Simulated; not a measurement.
# Sr4Zn2N4, RPBE: a self-consistent calculation at fixed positions

Program: an electronic-structure code (development build), plane waves with its own PAW datasets. The cell is a known structure type with other elements put in, at an estimated volume, with no exact symmetry. It was generated, and needn't be a real material.

## Input

Lengths are in Å, energies in eV and positions fractional. Keys for the starting density, mixing and convergence are left out.

```yaml
crystal:
  lattice:
    - [-0.09366038, 7.85002488, -0.0627982]
    - [3.78269504, -0.04682969, 0.03989207]
    - [1.80103808, 1.99174455, -6.19139385]
  atoms:
    - { symbol: Sr, position: [0.155805, 0.332265, 0.322061] }
    - { symbol: Sr, position: [0.671026, 0.333411, 0.312508] }
    - { symbol: Sr, position: [0.33279, 0.69942, 0.673646] }
    - { symbol: Sr, position: [0.850661, 0.662654, 0.670825] }
    - { symbol: Zn, position: [0.000745, 0.986939, 0.992069] }
    - { symbol: Zn, position: [0.492825, 0.014344, 0.002516] }
    - { symbol: "N", position: [0.070948, 0.163709, 0.699231] }
    - { symbol: "N", position: [0.58123, 0.167613, 0.693579] }
    - { symbol: "N", position: [0.421307, 0.860197, 0.292963] }
    - { symbol: "N", position: [0.921969, 0.847674, 0.286887] }
kpoints:
  mp_grid: { grid: [3, 5, 3], shift: [0.5, 0.5, 0.0] }
magnetization:
  spin_polarized: false
scf:
  occupations: { method: gaussian, width: 0.2002 }
  lower_state_search: "off"
hamiltonian:
  pseudopotentials: { kind: paw }
  xc: rpbe
basis:
  ecutwfc: 420
```

## Result

- Free energy: -22399.5318 eV per cell, -2239.9532 eV per atom (its zero depends on the PAW datasets)
- Energy extrapolated to zero smearing: -22399.5318 eV per cell
- Valence electrons: 84
- k-points at the start of the run: 23
- Spin: not polarised

Electrons near each atom are the smooth valence density's integral over a sphere (radii in Å: Sr 1.40, Zn 1.40, N 1.02). The spheres may overlap, only waves up to 11 Å⁻¹ are summed, and the values aren't ionic charges.

| Atom | Electrons |
|---|---|
| Sr 1 | 8.18 |
| Sr 2 | 8.17 |
| Sr 3 | 8.17 |
| Sr 4 | 8.19 |
| Zn 5 | 12.07 |
| Zn 6 | 11.94 |
| N 7 | 4.86 |
| N 8 | 4.74 |
| N 9 | 4.83 |
| N 10 | 4.83 |

Long-wave Fourier components of the smooth valence density, as the integral over the cell of the density times exp(-iG·r), in electrons:

| h k l | d, Å | Re | Im |
|---|---|---|---|
| 1 0 0 | 7.447 | 1.62 | -0.38 |
| 0 0 1 | 6.194 | 1.84 | -0.32 |
| 1 0 1 | 5.735 | 0.10 | 0.66 |
| 1 0 -1 | 4.160 | -1.09 | -1.15 |
| 2 0 1 | 3.758 | 14.7 | 1.69 |
| 2 0 0 | 3.723 | 17.9 | 1.21 |
| 0 1 0 | 3.638 | 17.0 | -0.25 |
| 0 1 1 | 3.595 | 15.1 | 0.27 |
| 1 -1 0 | 3.418 | -2.12 | -2.90 |
| 1 1 1 | 3.339 | 0.53 | 2.60 |
| 1 0 2 | 3.246 | -0.31 | 0.25 |
| 1 -1 -1 | 3.146 | 0.55 | -1.46 |
| 1 1 0 | 3.137 | -0.02 | 0.01 |
| 0 0 2 | 3.097 | -7.46 | -1.31 |

This state isn't known to be the ground state.
